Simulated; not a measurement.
# CsTiO3, PBE0: a self-consistent calculation at fixed positions

Program: an electronic-structure code (development build), plane waves with its own PAW datasets. The cell is a known structure type with other elements put in, at an estimated volume. It was generated, and needn't be a real material.

## Input

Lengths are in Å, energies in eV and positions fractional. Keys for the starting density, mixing and convergence are left out.

```yaml
crystal:
  lattice:
    - [4.20966322, 0.0, 0.0]
    - [0.0, 4.20966322, 0.0]
    - [0.0, 0.0, 4.22881857]
  atoms:
    - { symbol: Cs, position: [0.0, 0.0, 0.0], spin: 0.0 }
    - { symbol: Ti, position: [0.5, 0.5, 0.482], spin: 1.0 }
    - { symbol: O, position: [0.5, 0.5, 0.016], spin: 0.0 }
    - { symbol: O, position: [0.5, 0.0, 0.515], spin: 0.0 }
    - { symbol: O, position: [0.0, 0.5, 0.515], spin: 0.0 }
kpoints:
  mp_grid: { grid: [4, 4, 4], shift: [0, 0, 0] }
magnetization:
  spin_polarized: true
scf:
  occupations: { method: gaussian, width: 0.028 }
hamiltonian:
  pseudopotentials: { kind: paw }
  xc: pbe0
basis:
  ecutwfc: 420
```

## Result

- Free energy: -9877.3328 eV per cell, -1975.4666 eV per atom (its zero depends on the PAW datasets)
- Energy extrapolated to zero smearing: -9877.3327 eV per cell
- Valence electrons: 39
- k-points at the start of the run: 18
- Spin: collinear
- Total spin moment of the cell: about 1.0 μB

Electrons near each atom are the smooth valence density's integral over a sphere (radii in Å: Cs 1.40, Ti 1.40, O 0.95). The spheres may overlap, only waves up to 11 Å⁻¹ are summed, and the values aren't ionic charges. The spin moments are the program's own, from other spheres that don't overlap.

| Atom | Electrons | Spin moment, μB |
|---|---|---|
| Cs 1 | 6.77 | 0.04 |
| Ti 2 | 10.91 | -0.17 |
| O 3 | 5.57 | 0.36 |
| O 4 | 5.56 | 0.40 |
| O 5 | 5.56 | 0.40 |

Long-wave Fourier components of the smooth valence density, as its integral over the cell times exp(-iG·r), in electrons:

| h k l | d, Å | Re | Im |
|---|---|---|---|
| 0 0 1 | 4.229 | -8.86 | -0.56 |
| 0 1 0 | 4.210 | -8.88 | 0.00 |
| 1 0 0 | 4.210 | -8.88 | 0.00 |
| 0 1 1 | 2.983 | 5.43 | 1.28 |
| 0 1 -1 | 2.983 | 5.43 | -1.28 |
| 1 0 1 | 2.983 | 5.43 | 1.28 |
| 1 0 -1 | 2.983 | 5.43 | -1.28 |
| 1 1 0 | 2.977 | 5.51 | 0.00 |
| 1 -1 0 | 2.977 | 5.51 | 0.00 |
| 1 1 1 | 2.434 | 7.13 | -1.78 |
| 1 1 -1 | 2.434 | 7.13 | 1.78 |
| 1 -1 1 | 2.434 | 7.13 | -1.78 |
| 1 -1 -1 | 2.434 | 7.13 | 1.78 |
| 0 0 2 | 2.114 | 15.4 | -0.78 |

A later search on this cell and these settings reached a state 27 meV per atom lower, so the state above isn't the ground state. A hybrid can settle in a wrong state on a partly filled d or f shell, so these values are doubtful.
